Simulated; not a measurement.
# GeI2, r2SCAN with spin-orbit coupling: a self-consistent calculation at fixed positions

Program: an electronic-structure code (development build), plane waves with its own PAW datasets. The cell is strained, with displaced atoms. It was generated, and needn't be a real material.

## Input

Lengths are in Å, energies in eV and positions fractional. Keys for the starting density, mixing and convergence are left out.

```yaml
crystal:
  lattice:
    - [2.11298, 3.778068, -0.021782]
    - [-1.988128, 3.705984, -0.073951]
    - [0.08577, -0.09087, 6.942112]
  atoms:
    - { symbol: Ge, position: [0.004189, 0.985383, 0.995492] }
    - { symbol: I, position: [0.348209, 0.287935, 0.249034] }
    - { symbol: I, position: [0.662216, 0.668662, 0.755043] }
kpoints:
  mp_grid: { grid: [5, 5, 3], shift: [0.5, 0.0, 0.5] }
magnetization:
  noncollinear: true
  spin_orbit: true
scf:
  occupations: { method: fermi_dirac }
hamiltonian:
  pseudopotentials: { kind: paw_fr }
  xc: r2scan
basis:
  ecutwfc: 500
```

## Result

- Free energy: -19333.0507 eV per cell, -6444.3502 eV per atom (its zero depends on the PAW datasets)
- Energy extrapolated to zero smearing: -19333.0507 eV per cell
- Valence electrons: 48
- k-points at the start of the run: 38
- Spin: spinor wavefunctions, with every site's spin moment under 0.01 μB

Electrons near each atom are the smooth valence density's integral over a sphere (radii in Å: Ge 1.40, I 1.40). The spheres may overlap, only waves up to 11 Å⁻¹ are summed, and the values aren't ionic charges.

| Atom | Electrons |
|---|---|
| Ge 1 | 12.49 |
| I 2 | 15.07 |
| I 3 | 15.07 |

Long-wave Fourier components of the smooth valence density, as the integral over the cell of the density times exp(-iG·r), in electrons:

| h k l | d, Å | Re | Im |
|---|---|---|---|
| 0 0 1 | 6.939 | 13.3 | 0.33 |
| 1 1 0 | 3.739 | -2.98 | -0.71 |
| 1 0 0 | 3.648 | -2.39 | 0.14 |
| 0 1 0 | 3.543 | 2.02 | -0.18 |
| 0 0 2 | 3.469 | -12.3 | 1.16 |
| 1 1 -1 | 3.329 | -8.05 | -1.74 |
| 1 1 1 | 3.256 | 27.3 | 2.52 |
| 1 0 1 | 3.242 | -8.22 | 0.85 |
| 1 0 -1 | 3.216 | 27.5 | -0.89 |
| 0 1 -1 | 3.201 | 29.3 | 3.56 |
| 0 1 1 | 3.112 | -9.68 | -1.24 |
| 1 1 -2 | 2.578 | 18.1 | 1.30 |
| 1 0 2 | 2.526 | 17.5 | -0.26 |
| 0 1 -2 | 2.523 | 15.5 | 1.41 |

This state isn't known to be the ground state.
